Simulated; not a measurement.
# IHgCl2, r2SCAN: a self-consistent calculation at fixed positions

Program: an electronic-structure code (development build), plane waves with its own PAW datasets. The cell is a known structure type with other elements put in, at an estimated volume. It was generated, and needn't be a real material.

## Input

Lengths are in Å, energies in eV and positions fractional. Keys for the starting density, mixing and convergence are left out.

```yaml
crystal:
  lattice:
    - [5.240273, 0.0, 0.0]
    - [1.734579, 4.944867, 0.0]
    - [1.734579, 1.229735, 4.789517]
  atoms:
    - { symbol: I, position: [0.5, 0.5, 0.5] }
    - { symbol: Hg, position: [0.0, 0.0, 0.0] }
    - { symbol: Cl, position: [0.2913, 0.2913, 0.2913] }
    - { symbol: Cl, position: [0.7087, 0.7087, 0.7087] }
kpoints:
  mp_grid: { grid: [4, 4, 4], shift: [0.5, 0.5, 0.5] }
magnetization:
  spin_polarized: false
scf:
  occupations: { method: fermi_dirac }
  lower_state_search: "off"
hamiltonian:
  pseudopotentials: { kind: paw }
  xc: r2scan
basis:
  ecutwfc: 500
```

## Result

- Free energy: -23523.1878 eV per cell, -5880.7969 eV per atom (its zero depends on the PAW datasets)
- Energy extrapolated to zero smearing: -23523.0969 eV per cell
- Valence electrons: 51
- k-points at the start of the run: 10
- Spin: not polarised

Electrons near each atom are the smooth valence density's integral over a sphere (radii in Å: I 1.40, Hg 1.40, Cl 1.28). The spheres may overlap, only waves up to 11 Å⁻¹ are summed, and the values aren't ionic charges.

| Atom | Electrons |
|---|---|
| I 1 | 14.97 |
| Hg 2 | 18.39 |
| Cl 3 | 6.16 |
| Cl 4 | 6.16 |

Long-wave Fourier components of the smooth valence density, as its integral over the cell times exp(-iG·r), in electrons:

| h k l | d, Å | Re | Im |
|---|---|---|---|
| 0 0 1 | 4.790 | 0.22 | 0.00 |
| 0 1 0 | 4.790 | 0.22 | 0.00 |
| 1 0 0 | 4.790 | 0.22 | 0.00 |
| 0 1 1 | 3.907 | 18.9 | 0.00 |
| 1 0 1 | 3.907 | 18.9 | 0.00 |
| 1 1 0 | 3.907 | 18.9 | 0.00 |
| 1 1 1 | 3.900 | 9.30 | 0.00 |
| 0 1 -1 | 3.031 | 29.6 | 0.00 |
| 1 0 -1 | 3.031 | 29.6 | 0.00 |
| 1 -1 0 | 3.031 | 29.6 | 0.00 |
| 1 1 -1 | 2.561 | 0.91 | 0.00 |
| 1 -1 -1 | 2.561 | 0.91 | 0.00 |
| 1 -1 1 | 2.561 | 0.91 | 0.00 |
| 2 1 1 | 2.555 | 22.3 | 0.00 |

This state isn't known to be the ground state.
